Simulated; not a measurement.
# Bi4Ce2Au2, PBE: a self-consistent calculation at fixed positions

Program: an electronic-structure code (development build), plane waves with its own PAW datasets. The cell is strained, with displaced atoms. It was generated, and needn't be a real material.

## Input

Lengths are in Å, energies in eV and positions fractional. Keys for the starting density, mixing and convergence are left out.

```yaml
crystal:
  lattice:
    - [4.44286, 0.126807, -0.043058]
    - [0.126807, 4.607742, -0.118811]
    - [-0.092456, -0.255113, 9.65035]
  atoms:
    - { symbol: Bi, position: [0.334125, 0.234272, 0.826991] }
    - { symbol: Bi, position: [0.721769, 0.809562, 0.174189] }
    - { symbol: Ce, position: [0.703393, 0.719349, 0.758557], spin: 1.0 }
    - { symbol: Ce, position: [0.228903, 0.305512, 0.254942], spin: -1.0 }
    - { symbol: Bi, position: [0.760489, 0.287292, 0.490907] }
    - { symbol: Bi, position: [0.250344, 0.750647, 0.494371] }
    - { symbol: Au, position: [0.836974, 0.239197, 0.0069] }
    - { symbol: Au, position: [0.320601, 0.835043, 0.009502] }
kpoints:
  mp_grid: { grid: [4, 4, 2], shift: [0.0, 0.5, 0.0] }
magnetization:
  spin_polarized: true
scf:
  occupations: { method: fermi_dirac }
hamiltonian:
  pseudopotentials: { kind: paw }
  xc: pbe
basis:
  ecutwfc: 420
```

## Result

- Free energy: -89036.9453 eV per cell, -11129.6182 eV per atom (its zero depends on the PAW datasets)
- Energy extrapolated to zero smearing: -89036.7592 eV per cell
- Valence electrons: 122
- k-points at the start of the run: 16
- Spin: collinear
- Total spin moment of the cell: about 0.0 μB

Electrons near each atom are the smooth valence density's integral over a sphere (radii in Å: Bi 1.40, Ce 1.40, Au 1.40). The spheres may overlap, only waves up to 11 Å⁻¹ are summed, and the values aren't ionic charges. The spin moments are the program's own, from other spheres that don't overlap.

| Atom | Electrons | Spin moment, μB |
|---|---|---|
| Bi 1 | 13.13 | 0.00 |
| Bi 2 | 13.21 | 0.00 |
| Ce 3 | 9.47 | 0.61 |
| Ce 4 | 9.47 | -0.57 |
| Bi 5 | 12.99 | 0.00 |
| Bi 6 | 12.99 | 0.00 |
| Au 7 | 18.04 | 0.00 |
| Au 8 | 18.23 | 0.00 |

Long-wave Fourier components of the smooth valence density, as its integral over the cell times exp(-iG·r), in electrons:

| h k l | d, Å | Re | Im |
|---|---|---|---|
| 0 0 1 | 9.639 | 21.3 | -3.21 |
| 0 0 2 | 4.820 | 24.7 | 0.37 |
| 0 1 0 | 4.598 | 7.28 | -2.22 |
| 1 0 0 | 4.437 | -6.56 | 0.28 |
| 0 1 -1 | 4.235 | 8.89 | -0.32 |
| 0 1 1 | 4.069 | 17.2 | -3.84 |
| 1 0 -1 | 4.057 | -6.26 | 6.40 |
| 1 0 1 | 4.005 | 0.87 | -5.45 |
| 0 1 -2 | 3.416 | -8.53 | 1.79 |
| 1 0 -2 | 3.293 | -6.17 | 1.28 |
| 1 1 0 | 3.285 | 9.01 | -15.0 |
| 0 1 2 | 3.244 | 19.5 | -4.62 |
| 1 0 2 | 3.237 | 17.8 | -3.46 |
| 0 0 3 | 3.213 | -9.39 | -5.96 |

This state isn't known to be the ground state. An open f shell has many self-consistent states, and a run often ends in a higher one.
